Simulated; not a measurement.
# Ir3PbSi2, r2SCAN: a self-consistent calculation at fixed positions

Program: an electronic-structure code (development build), plane waves with its own PAW datasets. The cell is a known structure type with other elements put in, then strained and with its atoms displaced. It was generated, and needn't be a real material.

## Input

Lengths are in Å, energies in eV and positions fractional. Keys for the starting density, mixing and convergence are left out.

```yaml
crystal:
  lattice:
    - [3.028298, 5.320484, -0.082426]
    - [-2.818467, 5.199339, 0.056165]
    - [-0.078044, -0.008538, 3.334105]
  atoms:
    - { symbol: Ir, position: [0.493381, 0.498661, 0.514723] }
    - { symbol: Ir, position: [0.484986, 0.003383, 0.506379] }
    - { symbol: Ir, position: [0.996742, 0.506197, 0.486425] }
    - { symbol: Pb, position: [0.001229, 0.010086, 0.009579] }
    - { symbol: Si, position: [0.330494, 0.334953, 0.987496] }
    - { symbol: Si, position: [0.684205, 0.648641, 0.016461] }
kpoints:
  mp_grid: { grid: [4, 4, 5], shift: [0.5, 0.0, 0.0] }
magnetization:
  spin_polarized: false
scf:
  occupations: { method: fermi_dirac, width: 0.0525 }
  lower_state_search: "off"
hamiltonian:
  pseudopotentials: { kind: paw }
  xc: r2scan
basis:
  ecutwfc: 500
```

## Result

- Free energy: -49046.0496 eV per cell, -8174.3416 eV per atom (its zero depends on the PAW datasets)
- Energy extrapolated to zero smearing: -49046.0401 eV per cell
- Valence electrons: 73
- k-points at the start of the run: 40
- Spin: not polarised

Electrons near each atom are the smooth valence density's integral over a sphere (radii in Å: Ir 1.40, Pb 1.40, Si 1.40). The spheres may overlap, only waves up to 11 Å⁻¹ are summed, and the values aren't ionic charges.

| Atom | Electrons |
|---|---|
| Ir 1 | 16.15 |
| Ir 2 | 16.21 |
| Ir 3 | 16.29 |
| Pb 4 | 11.89 |
| Si 5 | 4.28 |
| Si 6 | 4.22 |

Long-wave Fourier components of the smooth valence density, as its integral over the cell times exp(-iG·r), in electrons:

| h k l | d, Å | Re | Im |
|---|---|---|---|
| 1 1 0 | 5.257 | -5.74 | -0.85 |
| 1 0 0 | 5.194 | -5.31 | -1.60 |
| 0 1 0 | 5.019 | -5.84 | -0.70 |
| 0 0 1 | 3.331 | -21.9 | -0.01 |
| 2 1 0 | 3.060 | -0.64 | 0.00 |
| 1 2 0 | 2.952 | -0.62 | -2.49 |
| 1 -1 0 | 2.919 | -0.59 | -1.21 |
| 1 0 -1 | 2.861 | 15.4 | 3.62 |
| 0 1 1 | 2.826 | 15.5 | -0.65 |
| 1 1 -1 | 2.818 | 15.6 | -1.36 |
| 1 1 1 | 2.809 | 15.1 | 0.48 |
| 1 0 1 | 2.750 | 15.3 | -1.41 |
| 0 1 -1 | 2.727 | 14.6 | -0.47 |
| 2 2 0 | 2.628 | 31.5 | 0.91 |

This state isn't known to be the ground state.
